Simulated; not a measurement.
# Cu2CaS2Se, r2SCANh: a self-consistent calculation at fixed positions

Program: an electronic-structure code (development build), plane waves with its own PAW datasets. The cell is a crystal's, with a point defect. It was generated, and needn't be a real material.

## Input

Lengths are in Å, energies in eV and positions fractional. Keys for the starting density, mixing and convergence are left out.

```yaml
crystal:
  lattice:
    - [2.141007, 3.70545, 0.002508]
    - [-2.142418, 3.706265, 0.001913]
    - [0.000985, 0.004226, 7.08698]
  atoms:
    - { symbol: Cu, position: [0.332229, 0.334286, 0.378918], spin: 1.0 }
    - { symbol: Cu, position: [0.661912, 0.694871, 0.616002], spin: -1.0 }
    - { symbol: Ca, position: [0.02762, 0.004223, 0.998347] }
    - { symbol: S, position: [0.324181, 0.323502, 0.755419] }
    - { symbol: S, position: [0.668342, 0.672829, 0.253291] }
    - { symbol: Se, position: [0.006696, 0.892292, 0.510304] }
kpoints:
  mp_grid: { grid: [5, 5, 3], shift: [0, 0, 0] }
magnetization:
  spin_polarized: true
scf:
  occupations: { method: fermi_dirac, width: 0.0963 }
hamiltonian:
  pseudopotentials: { kind: paw }
  xc: r2scanh
basis:
  ecutwfc: 500
```

## Result

- Free energy: -22373.2357 eV per cell, -3728.8726 eV per atom (its zero depends on the PAW datasets)
- Energy extrapolated to zero smearing: -22373.2129 eV per cell
- Valence electrons: 76
- k-points at the start of the run: 38
- Spin: collinear
- Total spin moment of the cell: about 2.0 μB

Electrons near each atom are the smooth valence density's integral over a sphere (radii in Å: Cu 1.40, Ca 1.40, S 1.32, Se 1.40). The spheres may overlap, only waves up to 11 Å⁻¹ are summed, and the values aren't ionic charges. The spin moments are the program's own, from other spheres that don't overlap.

| Atom | Electrons | Spin moment, μB |
|---|---|---|
| Cu 1 | 18.48 | 0.23 |
| Cu 2 | 18.65 | 0.25 |
| Ca 3 | 8.34 | 0.03 |
| S 4 | 5.32 | 0.29 |
| S 5 | 5.33 | 0.28 |
| Se 6 | 15.35 | 0.35 |

Long-wave Fourier components of the smooth valence density, as its integral over the cell times exp(-iG·r), in electrons:

| h k l | d, Å | Re | Im |
|---|---|---|---|
| 0 0 1 | 7.087 | -32.4 | 0.63 |
| 0 1 0 | 3.709 | -0.55 | 8.69 |
| 1 0 0 | 3.708 | -0.81 | -2.04 |
| 1 1 0 | 3.706 | -5.60 | 7.16 |
| 0 0 2 | 3.543 | 14.0 | -0.94 |
| 0 1 1 | 3.287 | -7.15 | -6.04 |
| 1 0 1 | 3.287 | -6.51 | 0.02 |
| 0 1 -1 | 3.286 | 19.8 | -11.3 |
| 1 1 1 | 3.286 | 20.5 | -9.15 |
| 1 0 -1 | 3.284 | 17.9 | -1.58 |
| 1 1 -1 | 3.282 | -2.46 | -7.91 |
| 1 0 2 | 2.563 | 38.2 | -1.34 |
| 0 1 2 | 2.563 | 38.3 | 3.48 |
| 1 1 2 | 2.563 | -8.07 | 4.88 |

This state isn't known to be the ground state.
